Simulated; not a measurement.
# F6In2, PBE: a self-consistent calculation at fixed positions

Program: an electronic-structure code (development build), plane waves with its own PAW datasets. The cell is strained, with displaced atoms. It was generated, and needn't be a real material.

## Input

Lengths are in Å, energies in eV and positions fractional. Keys for the starting density, mixing and convergence are left out.

```yaml
crystal:
  lattice:
    - [1.363845, -4.422671, 0.084693]
    - [-0.005059, 2.511301, -4.018068]
    - [6.28462, 4.515799, -0.017499]
  atoms:
    - { symbol: F, position: [0.801787, 0.733137, 0.756529] }
    - { symbol: F, position: [0.20126, 0.311184, 0.746866] }
    - { symbol: F, position: [0.645015, 0.166867, 0.745116] }
    - { symbol: F, position: [0.148036, 0.270237, 0.230564] }
    - { symbol: F, position: [0.74492, 0.647719, 0.253753] }
    - { symbol: F, position: [0.316044, 0.808023, 0.251718] }
    - { symbol: In, position: [0.980062, 0.002342, 0.98691] }
    - { symbol: In, position: [0.499269, 0.494939, 0.485833] }
kpoints:
  mp_grid: { grid: [5, 5, 3], shift: [0.5, 0.5, 0.5] }
magnetization:
  spin_polarized: false
scf:
  occupations: { method: fermi_dirac }
  lower_state_search: "off"
hamiltonian:
  pseudopotentials: { kind: paw }
  xc: pbe
basis:
  ecutwfc: 420
```

## Result

- Free energy: -16042.9164 eV per cell, -2005.3646 eV per atom (its zero depends on the PAW datasets)
- Energy extrapolated to zero smearing: -16042.8967 eV per cell
- Valence electrons: 68
- k-points at the start of the run: 38
- Spin: not polarised

Electrons near each atom are the smooth valence density's integral over a sphere (radii in Å: F 0.96, In 1.40). The spheres may overlap, only waves up to 11 Å⁻¹ are summed, and the values aren't ionic charges.

| Atom | Electrons |
|---|---|
| F 1 | 6.64 |
| F 2 | 6.64 |
| F 3 | 6.64 |
| F 4 | 6.64 |
| F 5 | 6.65 |
| F 6 | 6.64 |
| In 7 | 11.05 |
| In 8 | 11.03 |

Long-wave Fourier components of the smooth valence density, as its integral over the cell times exp(-iG·r), in electrons:

| h k l | d, Å | Re | Im |
|---|---|---|---|
| 0 0 1 | 7.219 | 0.55 | -0.04 |
| 1 -1 -1 | 4.020 | 0.35 | 1.05 |
| 0 1 0 | 3.976 | -2.15 | -0.77 |
| 1 0 0 | 3.874 | 0.97 | 1.47 |
| 1 -1 0 | 3.810 | 24.8 | 2.52 |
| 0 1 1 | 3.779 | 26.6 | 3.56 |
| 1 0 -1 | 3.725 | 26.9 | 0.06 |
| 0 0 2 | 3.609 | -19.4 | 1.75 |
| 1 -1 -2 | 3.275 | 7.34 | -2.87 |
| 0 1 -1 | 3.247 | 6.76 | -3.81 |
| 1 0 1 | 3.168 | 7.50 | 1.03 |
| 1 -1 1 | 2.958 | 1.05 | 2.41 |
| 0 1 2 | 2.947 | -0.65 | -0.38 |
| 1 0 -2 | 2.938 | 0.84 | 1.06 |

This state isn't known to be the ground state.
